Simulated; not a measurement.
# Lu2Si2Au2NaF6P, RPBE: a self-consistent calculation at fixed positions

Program: an electronic-structure code (development build), plane waves with its own PAW datasets. The cell is a stack of two films. It was generated, and needn't be a real material.

## Input

Lengths are in Å, energies in eV and positions fractional. Keys for the starting density, mixing and convergence are left out.

```yaml
crystal:
  lattice:
    - [4.826021, 8.2e-05, 0.000599]
    - [2.413081, 4.180739, 0.006691]
    - [0.001447, 0.017825, 11.69044]
  atoms:
    - { symbol: Lu, position: [0.744011, 0.605567, 0.289766] }
    - { symbol: Lu, position: [0.70145, 0.636609, 0.041478] }
    - { symbol: Si, position: [0.06854, 0.941032, 0.433979] }
    - { symbol: Si, position: [0.065089, 0.975861, 0.144147] }
    - { symbol: Au, position: [0.396005, 0.265799, 0.407425] }
    - { symbol: Au, position: [0.359877, 0.303945, 0.174245] }
    - { symbol: Na, position: [0.194657, 0.473063, 0.779502] }
    - { symbol: F, position: [0.405226, 0.072628, 0.642985] }
    - { symbol: F, position: [0.809546, 0.64703, 0.638792] }
    - { symbol: F, position: [0.979537, 0.867587, 0.926177] }
    - { symbol: F, position: [0.536407, 0.306969, 0.924471] }
    - { symbol: F, position: [0.973678, 0.292063, 0.929957] }
    - { symbol: F, position: [0.344291, 0.679703, 0.640317] }
    - { symbol: P, position: [0.527218, 0.789685, 0.541308] }
kpoints:
  mp_grid: { grid: [4, 4, 2], shift: [0.0, 0.0, 0.0] }
magnetization:
  spin_polarized: false
scf:
  occupations: { method: fermi_dirac }
  lower_state_search: "off"
hamiltonian:
  pseudopotentials: { kind: paw }
  xc: rpbe
basis:
  ecutwfc: 420
```

## Result

- Free energy: -64205.3985 eV per cell, -4586.0999 eV per atom (its zero depends on the PAW datasets)
- Energy extrapolated to zero smearing: -64205.3229 eV per cell
- Valence electrons: 152
- k-points at the start of the run: 20
- Spin: not polarised

Electrons near each atom are the smooth valence density's integral over a sphere (radii in Å: Lu 1.40, Si 1.40, Au 1.40, Na 1.40, F 0.96, P 1.39). The spheres may overlap, only waves up to 11 Å⁻¹ are summed, and the values aren't ionic charges.

| Atom | Electrons |
|---|---|
| Lu 1 | 22.84 |
| Lu 2 | 22.92 |
| Si 3 | 3.13 |
| Si 4 | 3.04 |
| Au 5 | 17.88 |
| Au 6 | 17.90 |
| Na 7 | 8.36 |
| F 8 | 6.81 |
| F 9 | 6.83 |
| F 10 | 6.62 |
| F 11 | 6.64 |
| F 12 | 6.73 |
| F 13 | 6.80 |
| P 14 | 6.93 |

Long-wave Fourier components of the smooth valence density, as its integral over the cell times exp(-iG·r), in electrons:

| h k l | d, Å | Re | Im |
|---|---|---|---|
| 0 0 1 | 11.690 | 12.0 | -25.3 |
| 0 0 2 | 5.845 | 1.67 | -1.59 |
| 0 1 0 | 4.181 | -38.5 | 1.92 |
| 1 1 0 | 4.180 | -37.8 | -4.14 |
| 1 0 0 | 4.180 | -24.1 | 11.0 |
| 0 1 1 | 3.940 | -16.7 | 16.2 |
| 1 1 1 | 3.938 | -3.00 | 9.15 |
| 1 0 -1 | 3.937 | -4.29 | 4.44 |
| 1 0 1 | 3.934 | 27.5 | 32.4 |
| 1 1 -1 | 3.934 | 12.7 | -24.3 |
| 0 1 -1 | 3.933 | -5.35 | -11.2 |
| 0 0 3 | 3.897 | 27.1 | 8.29 |
| 0 1 2 | 3.405 | 28.8 | 1.22 |
| 1 1 2 | 3.403 | -1.69 | 0.86 |

This state isn't known to be the ground state.
